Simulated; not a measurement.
# Ga3Ni2C2, r2SCAN: a self-consistent calculation at fixed positions

Program: an electronic-structure code (development build), plane waves with its own PAW datasets. The cell is a crystal's, with a point defect. It was generated, and needn't be a real material.

## Input

Lengths are in Å, energies in eV and positions fractional. Keys for the starting density, mixing and convergence are left out.

```yaml
crystal:
  lattice:
    - [3.803334, 0.00944, 0.00407]
    - [1.890184, -4.639358, -0.00575]
    - [-0.006522, -0.010256, -6.102584]
  atoms:
    - { symbol: Ga, position: [0.355892, 0.284746, 0.941081] }
    - { symbol: Ga, position: [0.648106, 0.703344, 0.433215] }
    - { symbol: Ga, position: [0.367942, 0.284394, 0.55647] }
    - { symbol: Ni, position: [0.761809, 0.430003, 0.761882] }
    - { symbol: Ni, position: [0.20847, 0.575594, 0.240659] }
    - { symbol: C, position: [0.064316, 0.875415, 0.734372] }
    - { symbol: C, position: [0.93433, 0.149177, 0.243814] }
kpoints:
  mp_grid: { grid: [5, 4, 3], shift: [0.5, 0.5, 0.0] }
magnetization:
  spin_polarized: false
scf:
  occupations: { method: fermi_dirac, width: 0.0164 }
  lower_state_search: "off"
hamiltonian:
  pseudopotentials: { kind: paw }
  xc: r2scan
basis:
  ecutwfc: 500
```

## Result

- Free energy: -23552.9833 eV per cell, -3364.7119 eV per atom (its zero depends on the PAW datasets)
- Energy extrapolated to zero smearing: -23552.9809 eV per cell
- Valence electrons: 83
- k-points at the start of the run: 30
- Spin: not polarised

Electrons near each atom are the smooth valence density's integral over a sphere (radii in Å: Ga 1.40, Ni 1.38, C 1.06). The spheres may overlap, only waves up to 11 Å⁻¹ are summed, and the values aren't ionic charges.

| Atom | Electrons |
|---|---|
| Ga 1 | 12.23 |
| Ga 2 | 12.09 |
| Ga 3 | 12.24 |
| Ni 4 | 17.83 |
| Ni 5 | 17.66 |
| C 6 | 3.05 |
| C 7 | 3.07 |

Long-wave Fourier components of the smooth valence density, as its integral over the cell times exp(-iG·r), in electrons:

| h k l | d, Å | Re | Im |
|---|---|---|---|
| 0 0 1 | 6.103 | -8.71 | 3.49 |
| 0 1 0 | 4.644 | -32.3 | -10.7 |
| 0 1 1 | 3.702 | 20.6 | -9.30 |
| 0 1 -1 | 3.690 | -19.1 | -8.75 |
| 1 0 0 | 3.526 | -8.86 | -6.59 |
| 1 1 0 | 3.514 | -4.60 | 8.00 |
| 1 0 -1 | 3.057 | 22.9 | -2.20 |
| 0 0 2 | 3.051 | -12.0 | 6.81 |
| 1 0 1 | 3.049 | -11.5 | -11.2 |
| 1 1 -1 | 3.046 | -11.2 | 5.51 |
| 1 1 1 | 3.044 | 20.9 | 6.42 |
| 0 1 2 | 2.554 | 11.5 | -9.44 |
| 0 1 -2 | 2.546 | 19.7 | -4.27 |
| 1 -1 0 | 2.407 | 8.52 | -6.12 |

This state isn't known to be the ground state.
